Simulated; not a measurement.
# Si6Mn6Sc, r2SCAN: a self-consistent calculation at fixed positions

Program: an electronic-structure code (development build), plane waves with its own PAW datasets. The cell is a known structure type with other elements put in, at an estimated volume. It was generated, and needn't be a real material.

## Input

Lengths are in Å, energies in eV and positions fractional. Keys for the starting density, mixing and convergence are left out.

```yaml
crystal:
  lattice:
    - [5.054219, 0.0, 0.0]
    - [-2.527109, 4.377085, 0.0]
    - [0.0, 0.0, 7.908907]
  atoms:
    - { symbol: Si, position: [0.0, 0.0, 0.166] }
    - { symbol: Si, position: [0.0, 0.0, 0.834] }
    - { symbol: Mn, position: [0.5, 0.0, 0.252] }
    - { symbol: Mn, position: [0.5, 0.5, 0.252] }
    - { symbol: Mn, position: [0.0, 0.5, 0.252] }
    - { symbol: Mn, position: [0.0, 0.5, 0.748] }
    - { symbol: Mn, position: [0.5, 0.5, 0.748] }
    - { symbol: Mn, position: [0.5, 0.0, 0.748] }
    - { symbol: Sc, position: [0.0, 0.0, 0.5] }
    - { symbol: Si, position: [0.3333, 0.6667, 0.0] }
    - { symbol: Si, position: [0.6666, 0.3333, 0.0] }
    - { symbol: Si, position: [0.3333, 0.6667, 0.5] }
    - { symbol: Si, position: [0.6666, 0.3333, 0.5] }
kpoints:
  mp_grid: { grid: [4, 4, 3], shift: [0.0, 0.0, 0.5] }
magnetization:
  spin_polarized: false
scf:
  occupations: { method: fermi_dirac }
  lower_state_search: "off"
hamiltonian:
  pseudopotentials: { kind: paw }
  xc: r2scan
basis:
  ecutwfc: 500
```

## Result

- Free energy: -29400.8218 eV per cell, -2261.6017 eV per atom (its zero depends on the PAW datasets)
- Energy extrapolated to zero smearing: -29400.5369 eV per cell
- Valence electrons: 125
- k-points at the start of the run: 14
- Spin: not polarised

Electrons near each atom are the smooth valence density's integral over a sphere (radii in Å: Si 1.40, Mn 1.40, Sc 1.40). The spheres may overlap, only waves up to 11 Å⁻¹ are summed, and the values aren't ionic charges.

| Atom | Electrons |
|---|---|
| Si 1 | 3.41 |
| Si 2 | 3.41 |
| Mn 3 | 15.03 |
| Mn 4 | 15.03 |
| Mn 5 | 15.03 |
| Mn 6 | 15.03 |
| Mn 7 | 15.03 |
| Mn 8 | 15.03 |
| Sc 9 | 9.61 |
| Si 10 | 3.55 |
| Si 11 | 3.55 |
| Si 12 | 3.76 |
| Si 13 | 3.76 |

Long-wave Fourier components of the smooth valence density, as its integral over the cell times exp(-iG·r), in electrons:

| h k l | d, Å | Re | Im |
|---|---|---|---|
| 0 0 1 | 7.909 | -7.68 | 0.00 |
| 0 1 0 | 4.377 | -16.8 | 0.00 |
| 1 0 0 | 4.377 | -16.8 | 0.00 |
| 1 -1 0 | 4.377 | -16.8 | 0.00 |
| 0 0 2 | 3.954 | -58.7 | 0.00 |
| 0 1 1 | 3.830 | -5.39 | 0.00 |
| 0 1 -1 | 3.830 | -5.39 | 0.00 |
| 1 0 1 | 3.830 | -5.39 | 0.00 |
| 1 0 -1 | 3.830 | -5.39 | 0.00 |
| 1 -1 1 | 3.830 | -5.39 | 0.00 |
| 1 -1 -1 | 3.830 | -5.39 | 0.00 |
| 0 1 2 | 2.934 | 23.8 | 0.00 |
| 0 1 -2 | 2.934 | 23.8 | 0.00 |
| 1 0 2 | 2.934 | 23.8 | 0.00 |

This state isn't known to be the ground state.
